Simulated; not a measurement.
# Sc4Ru4, PBE: a self-consistent calculation at fixed positions

Program: an electronic-structure code (development build), plane waves with its own PAW datasets. The cell is disordered. It was generated, and needn't be a real material.

## Input

Lengths are in Å, energies in eV and positions fractional. Keys for the starting density, mixing and convergence are left out.

```yaml
crystal:
  lattice:
    - [4.773917, 0.047168, -0.630096]
    - [-0.320206, 4.913435, 0.579137]
    - [0.479548, 0.906907, 6.238899]
  atoms:
    - { symbol: Sc, position: [0.169926, 0.187712, 0.775519] }
    - { symbol: Sc, position: [0.353585, 0.292568, 0.181328] }
    - { symbol: Sc, position: [0.834214, 0.501249, 0.951969] }
    - { symbol: Sc, position: [0.852027, 0.076723, 0.377942] }
    - { symbol: Ru, position: [0.628815, 0.419404, 0.572335] }
    - { symbol: Ru, position: [0.383937, 0.850389, 0.571871] }
    - { symbol: Ru, position: [0.534176, 0.845506, 0.089335] }
    - { symbol: Ru, position: [0.051654, 0.604102, 0.350277] }
kpoints:
  mp_grid: { grid: [4, 4, 3], shift: [0.0, 0.0, 0.0] }
magnetization:
  spin_polarized: false
scf:
  occupations: { method: fermi_dirac }
  lower_state_search: "off"
hamiltonian:
  pseudopotentials: { kind: paw }
  xc: pbe
basis:
  ecutwfc: 420
```

## Result

- Free energy: -32056.2798 eV per cell, -4007.0350 eV per atom (its zero depends on the PAW datasets)
- Energy extrapolated to zero smearing: -32056.1280 eV per cell
- Valence electrons: 108
- k-points at the start of the run: 26
- Spin: not polarised

Electrons near each atom are the smooth valence density's integral over a sphere (radii in Å: Sc 1.40, Ru 1.40). The spheres may overlap, only waves up to 11 Å⁻¹ are summed, and the values aren't ionic charges.

| Atom | Electrons |
|---|---|
| Sc 1 | 9.74 |
| Sc 2 | 9.96 |
| Sc 3 | 9.76 |
| Sc 4 | 9.98 |
| Ru 5 | 15.23 |
| Ru 6 | 15.16 |
| Ru 7 | 15.03 |
| Ru 8 | 15.25 |

Long-wave Fourier components of the smooth valence density, as its integral over the cell times exp(-iG·r), in electrons:

| h k l | d, Å | Re | Im |
|---|---|---|---|
| 0 0 1 | 6.114 | -14.1 | -9.58 |
| 1 0 0 | 4.801 | -10.7 | -0.67 |
| 0 1 0 | 4.789 | -6.57 | 2.70 |
| 0 1 1 | 4.332 | 9.01 | -0.77 |
| 1 0 -1 | 3.844 | -3.46 | 6.44 |
| 1 0 1 | 3.711 | -0.76 | -2.40 |
| 1 -1 0 | 3.494 | -11.2 | -2.70 |
| 0 1 -1 | 3.382 | -5.11 | -1.04 |
| 1 -1 -1 | 3.349 | -0.32 | -0.01 |
| 1 1 0 | 3.296 | -8.29 | -14.8 |
| 1 1 1 | 3.098 | 0.12 | 2.41 |
| 0 0 2 | 3.057 | 8.57 | -7.80 |
| 0 1 2 | 2.930 | 1.09 | 7.06 |
| 1 -1 1 | 2.793 | 15.9 | 10.0 |

This state isn't known to be the ground state.
